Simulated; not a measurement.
# P2Au6Se6, a composed functional: a self-consistent calculation at fixed positions

Program: an electronic-structure code (development build), plane waves with its own PAW datasets. The cell is a known structure type with other elements put in, at an estimated volume, with no exact symmetry. It was generated, and needn't be a real material.

## Input

Lengths are in Å, energies in eV and positions fractional. Keys for the starting density, mixing and convergence are left out.

```yaml
crystal:
  lattice:
    - [5.79916567, 3.30271396, 2.87099293]
    - [-5.61360808, 3.06982045, 2.77212276]
    - [-0.10891364, -6.48518001, 2.94740017]
  atoms:
    - { symbol: P, position: [0.979355, 0.96488, 0.967542] }
    - { symbol: P, position: [0.481024, 0.499484, 0.462487] }
    - { symbol: Au, position: [0.477963, 0.272351, 0.959081] }
    - { symbol: Au, position: [0.922527, 0.447813, 0.286976] }
    - { symbol: Au, position: [0.260894, 0.916561, 0.461196] }
    - { symbol: Au, position: [0.429452, 0.778991, 0.992261] }
    - { symbol: Au, position: [0.797161, 0.963555, 0.445332] }
    - { symbol: Au, position: [0.979726, 0.410724, 0.7748] }
    - { symbol: Se, position: [0.572084, 0.264293, 0.290602] }
    - { symbol: Se, position: [0.262757, 0.618185, 0.274565] }
    - { symbol: Se, position: [0.239001, 0.283013, 0.594697] }
    - { symbol: Se, position: [0.736653, 0.733165, 0.078645] }
    - { symbol: Se, position: [0.784706, 0.1332, 0.783753] }
    - { symbol: Se, position: [0.081091, 0.731317, 0.740439] }
kpoints:
  mp_grid: { grid: [3, 3, 3], shift: [0.5, 0.5, 0.5] }
magnetization:
  spin_polarized: false
scf:
  occupations: { method: fermi_dirac, width: 0.0103 }
  lower_state_search: "off"
hamiltonian:
  pseudopotentials: { kind: paw }
  xc: { exchange: { pbe: 0.13, slater: 0.87 }, correlation: lyp }
basis:
  ecutwfc: 420
```

## Result

- Free energy: -110435.9835 eV per cell, -7888.2845 eV per atom (its zero depends on the PAW datasets)
- Energy extrapolated to zero smearing: -110435.9835 eV per cell
- Valence electrons: 220
- k-points at the start of the run: 14
- Spin: not polarised

Electrons near each atom are the smooth valence density's integral over a sphere (radii in Å: P 1.39, Au 1.40, Se 1.40). The spheres may overlap, only waves up to 11 Å⁻¹ are summed, and the values aren't ionic charges.

| Atom | Electrons |
|---|---|
| P 1 | 4.25 |
| P 2 | 4.56 |
| Au 3 | 17.83 |
| Au 4 | 17.82 |
| Au 5 | 17.95 |
| Au 6 | 17.90 |
| Au 7 | 17.78 |
| Au 8 | 18.40 |
| Se 9 | 15.33 |
| Se 10 | 15.45 |
| Se 11 | 14.92 |
| Se 12 | 15.13 |
| Se 13 | 15.65 |
| Se 14 | 15.26 |

Long-wave Fourier components of the smooth valence density, as its integral over the cell times exp(-iG·r), in electrons:

| h k l | d, Å | Re | Im |
|---|---|---|---|
| 1 0 0 | 6.524 | 4.84 | -1.21 |
| 0 0 1 | 6.505 | -3.29 | -3.01 |
| 0 1 0 | 6.324 | -7.00 | -2.14 |
| 1 0 -1 | 5.712 | -33.8 | -7.81 |
| 1 -1 0 | 5.702 | -32.3 | 4.05 |
| 0 1 -1 | 5.511 | -30.6 | 0.51 |
| 1 -1 -1 | 4.318 | 7.46 | 0.92 |
| 1 -1 1 | 4.258 | -7.51 | -0.63 |
| 1 1 -1 | 4.163 | -1.06 | -2.23 |
| 1 0 1 | 3.965 | -17.3 | 40.8 |
| 0 1 1 | 3.942 | 0.71 | 21.3 |
| 1 1 0 | 3.885 | 1.73 | 19.8 |
| 2 -1 0 | 3.461 | -35.7 | 24.4 |
| 2 0 -1 | 3.437 | 33.2 | -8.38 |

This state isn't known to be the ground state.
